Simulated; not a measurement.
# Se3In2, LDA with spin-orbit coupling: a self-consistent calculation at fixed positions

Program: an electronic-structure code (development build), plane waves with its own PAW datasets. The cell matches entry 1528774 of the Crystallography Open Database, at 1.025 times its volume per atom.

## Input

Lengths are in Å, energies in eV and positions fractional. Keys for the starting density, mixing and convergence are left out.

```yaml
crystal:
  lattice:
    - [2.04187049, 1.17887015, 9.8850026]
    - [-2.04187049, 1.17887015, 9.8850026]
    - [0.0, -2.35775038, 9.8850026]
  atoms:
    - { symbol: Se, position: [0.401, 0.401, 0.401] }
    - { symbol: Se, position: [0.599, 0.599, 0.599] }
    - { symbol: In, position: [0.222, 0.222, 0.222] }
    - { symbol: In, position: [0.778, 0.778, 0.778] }
    - { symbol: Se, position: [0.0, 0.0, 0.0] }
kpoints:
  mp_grid: { grid: [5, 5, 5], shift: [0.0, 0.0, 0.0] }
magnetization:
  noncollinear: true
  spin_orbit: true
scf:
  occupations: { method: cold, width: 0.0873 }
hamiltonian:
  pseudopotentials: { kind: paw_fr }
  xc: lda
basis:
  ecutwfc: 420
```

## Result

- Free energy: -27067.5539 eV per cell, -5413.5108 eV per atom (its zero depends on the PAW datasets)
- Energy extrapolated to zero smearing: -27067.5528 eV per cell
- Valence electrons: 74
- k-points at the start of the run: 19
- Spin: spinor wavefunctions, with every site's spin moment under 0.01 μB

Electrons near each atom are the smooth valence density's integral over a sphere (radii in Å: Se 1.40, In 1.40). The spheres may overlap, only waves up to 11 Å⁻¹ are summed, and the values aren't ionic charges.

| Atom | Electrons |
|---|---|
| Se 1 | 14.89 |
| Se 2 | 14.89 |
| In 3 | 11.41 |
| In 4 | 11.41 |
| Se 5 | 14.64 |

Long-wave Fourier components of the smooth valence density, as its integral over the cell times exp(-iG·r), in electrons:

| h k l | d, Å | Re | Im |
|---|---|---|---|
| 1 1 1 | 9.885 | 12.0 | 0.00 |
| 2 2 2 | 4.942 | -19.0 | 0.00 |
| 0 1 0 | 3.512 | -4.53 | 0.00 |
| 1 0 0 | 3.512 | -4.53 | 0.00 |
| 0 0 1 | 3.512 | -4.53 | 0.00 |
| 0 1 1 | 3.440 | 3.59 | 0.00 |
| 1 0 1 | 3.440 | 3.59 | 0.00 |
| 1 1 0 | 3.440 | 3.59 | 0.00 |
| 3 3 3 | 3.295 | 10.0 | 0.00 |
| 1 2 1 | 3.192 | 5.44 | 0.00 |
| 1 1 2 | 3.192 | 5.44 | 0.00 |
| 2 1 1 | 3.192 | 5.44 | 0.00 |
| 1 2 2 | 3.038 | 44.5 | 0.00 |
| 2 1 2 | 3.038 | 44.5 | 0.00 |

A later search on this cell and these settings reached a lower state, so the state above isn't the ground state.
